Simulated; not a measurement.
# Li2CaF8Hf, r2SCAN: a self-consistent calculation at fixed positions

Program: an electronic-structure code (development build), plane waves with its own PAW datasets. The cell is strained, with displaced atoms. It was generated, and needn't be a real material.

## Input

Lengths are in Å, energies in eV and positions fractional. Keys for the starting density, mixing and convergence are left out.

```yaml
crystal:
  lattice:
    - [-0.043954, 5.015094, -0.130373]
    - [5.148269, -0.043954, 0.032146]
    - [2.519029, 2.619929, -5.248847]
  atoms:
    - { symbol: Li, position: [0.529361, 0.520589, 0.976447] }
    - { symbol: Ca, position: [0.033719, 0.068527, 0.969112] }
    - { symbol: F, position: [0.569611, 0.690098, 0.194524] }
    - { symbol: F, position: [0.292136, 0.741551, 0.840709] }
    - { symbol: F, position: [0.292386, 0.100567, 0.160207] }
    - { symbol: F, position: [0.819634, 0.44575, 0.859992] }
    - { symbol: F, position: [0.01181, 0.612566, 0.349174] }
    - { symbol: F, position: [0.402046, 0.368893, 0.644345] }
    - { symbol: F, position: [0.661266, 0.018638, 0.336741] }
    - { symbol: F, position: [0.897681, 0.982976, 0.634644] }
    - { symbol: Hf, position: [0.25482, 0.729493, 0.496619] }
    - { symbol: Li, position: [0.722038, 0.207657, 0.545978] }
kpoints:
  mp_grid: { grid: [4, 4, 4], shift: [0.5, 0.5, 0.0] }
magnetization:
  spin_polarized: false
scf:
  occupations: { method: cold, width: 0.0175 }
  lower_state_search: "off"
hamiltonian:
  pseudopotentials: { kind: paw }
  xc: r2scan
basis:
  ecutwfc: 500
```

## Result

- Free energy: -24463.6756 eV per cell, -2038.6396 eV per atom (its zero depends on the PAW datasets)
- Energy extrapolated to zero smearing: -24463.6756 eV per cell
- Valence electrons: 98
- k-points at the start of the run: 32
- Spin: not polarised

Electrons near each atom are the smooth valence density's integral over a sphere (radii in Å: Li 1.40, Ca 1.40, F 0.96, Hf 1.40). The spheres may overlap, only waves up to 11 Å⁻¹ are summed, and the values aren't ionic charges.

| Atom | Electrons |
|---|---|
| Li 1 | 5.49 |
| Ca 2 | 8.71 |
| F 3 | 6.81 |
| F 4 | 6.75 |
| F 5 | 6.79 |
| F 6 | 6.83 |
| F 7 | 6.78 |
| F 8 | 6.84 |
| F 9 | 6.80 |
| F 10 | 6.79 |
| Hf 11 | 24.08 |
| Li 12 | 5.00 |

Long-wave Fourier components of the smooth valence density, as its integral over the cell times exp(-iG·r), in electrons:

| h k l | d, Å | Re | Im |
|---|---|---|---|
| 0 0 1 | 5.194 | -16.2 | 0.00 |
| 0 1 0 | 4.634 | 2.34 | 21.9 |
| 1 0 1 | 4.606 | 3.11 | 18.9 |
| 0 1 1 | 4.590 | 8.53 | -25.0 |
| 1 0 0 | 4.424 | 0.37 | -18.4 |
| 1 -1 0 | 3.621 | -13.5 | 3.59 |
| 1 1 1 | 3.560 | -15.2 | -7.50 |
| 1 -1 1 | 3.036 | 21.6 | -3.74 |
| 1 1 2 | 2.976 | 28.5 | 0.63 |
| 1 0 2 | 2.920 | 2.39 | -6.30 |
| 1 -1 -1 | 2.909 | 20.2 | -8.96 |
| 1 1 0 | 2.898 | 23.3 | 1.02 |
| 0 1 -1 | 2.889 | -3.82 | -9.65 |
| 0 1 2 | 2.857 | -8.81 | 0.99 |

This state isn't known to be the ground state.
